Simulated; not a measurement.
# Sn3Er4O9, r2SCAN: a self-consistent calculation at fixed positions

Program: an electronic-structure code (development build), plane waves with its own PAW datasets. The cell is a known structure type with other elements put in, at an estimated volume. It was generated, and needn't be a real material.

## Input

Lengths are in Å, energies in eV and positions fractional. Keys for the starting density, mixing and convergence are left out.

```yaml
crystal:
  lattice:
    - [2.894562, 5.013527, 0.0]
    - [-2.894562, 5.013527, 0.0]
    - [0.0, -3.342348, 7.951245]
  atoms:
    - { symbol: Sn, position: [0.0, 0.0, 0.0] }
    - { symbol: Sn, position: [0.1633, 0.1633, 0.4899] }
    - { symbol: Sn, position: [0.5767, 0.5767, 0.7301] }
    - { symbol: Er, position: [0.429, 0.429, 0.287] }
    - { symbol: Er, position: [0.8615, 0.8615, 0.5845] }
    - { symbol: Er, position: [0.7425, 0.7425, 0.2275] }
    - { symbol: Er, position: [0.2992, 0.2992, 0.8976] }
    - { symbol: O, position: [0.146, 0.015, 0.747] }
    - { symbol: O, position: [0.586, 0.146, 0.747] }
    - { symbol: O, position: [0.015, 0.586, 0.747] }
    - { symbol: O, position: [0.131, 0.564, 0.417] }
    - { symbol: O, position: [0.722, 0.131, 0.417] }
    - { symbol: O, position: [0.564, 0.722, 0.417] }
    - { symbol: O, position: [0.039, 0.44, 0.09] }
    - { symbol: O, position: [0.611, 0.039, 0.09] }
    - { symbol: O, position: [0.44, 0.611, 0.09] }
kpoints:
  mp_grid: { grid: [4, 4, 3], shift: [0.0, 0.0, 0.5] }
magnetization:
  spin_polarized: false
scf:
  occupations: { method: fermi_dirac }
  lower_state_search: standard
hamiltonian:
  pseudopotentials: { kind: paw }
  xc: r2scan
basis:
  ecutwfc: 500
```

## Result

- Free energy: -71631.9054 eV per cell, -4476.9941 eV per atom (its zero depends on the PAW datasets)
- Energy extrapolated to zero smearing: -71631.2360 eV per cell
- Valence electrons: 184
- k-points at the start of the run: 26
- Spin: not polarised

Electrons near each atom are the smooth valence density's integral over a sphere (radii in Å: Sn 1.40, Er 1.40, O 0.95). The spheres may overlap, only waves up to 11 Å⁻¹ are summed, and the values aren't ionic charges.

| Atom | Electrons |
|---|---|
| Sn 1 | 11.94 |
| Sn 2 | 11.95 |
| Sn 3 | 11.88 |
| Er 4 | 20.54 |
| Er 5 | 20.57 |
| Er 6 | 20.48 |
| Er 7 | 20.41 |
| O 8 | 5.72 |
| O 9 | 5.72 |
| O 10 | 5.72 |
| O 11 | 5.78 |
| O 12 | 5.78 |
| O 13 | 5.78 |
| O 14 | 5.72 |
| O 15 | 5.72 |
| O 16 | 5.72 |

Long-wave Fourier components of the smooth valence density, as its integral over the cell times exp(-iG·r), in electrons:

| h k l | d, Å | Re | Im |
|---|---|---|---|
| 0 0 1 | 7.951 | -5.30 | -6.38 |
| 1 1 -1 | 4.906 | -6.40 | -4.33 |
| 0 1 0 | 4.906 | -6.40 | 4.33 |
| 1 0 0 | 4.906 | -6.40 | 4.33 |
| 0 1 -1 | 4.622 | -17.8 | -32.3 |
| 1 0 -1 | 4.622 | -17.8 | -32.3 |
| 1 1 0 | 4.622 | -17.8 | 32.3 |
| 0 0 2 | 3.976 | -9.17 | 1.84 |
| 1 0 1 | 3.837 | 5.62 | 1.22 |
| 0 1 1 | 3.837 | 5.61 | 1.22 |
| 1 1 -2 | 3.837 | 5.62 | -1.22 |
| 0 1 -2 | 3.456 | 0.44 | 0.23 |
| 1 0 -2 | 3.456 | 0.44 | 0.24 |
| 1 1 1 | 3.456 | 0.43 | -0.24 |

This state isn't known to be the ground state.
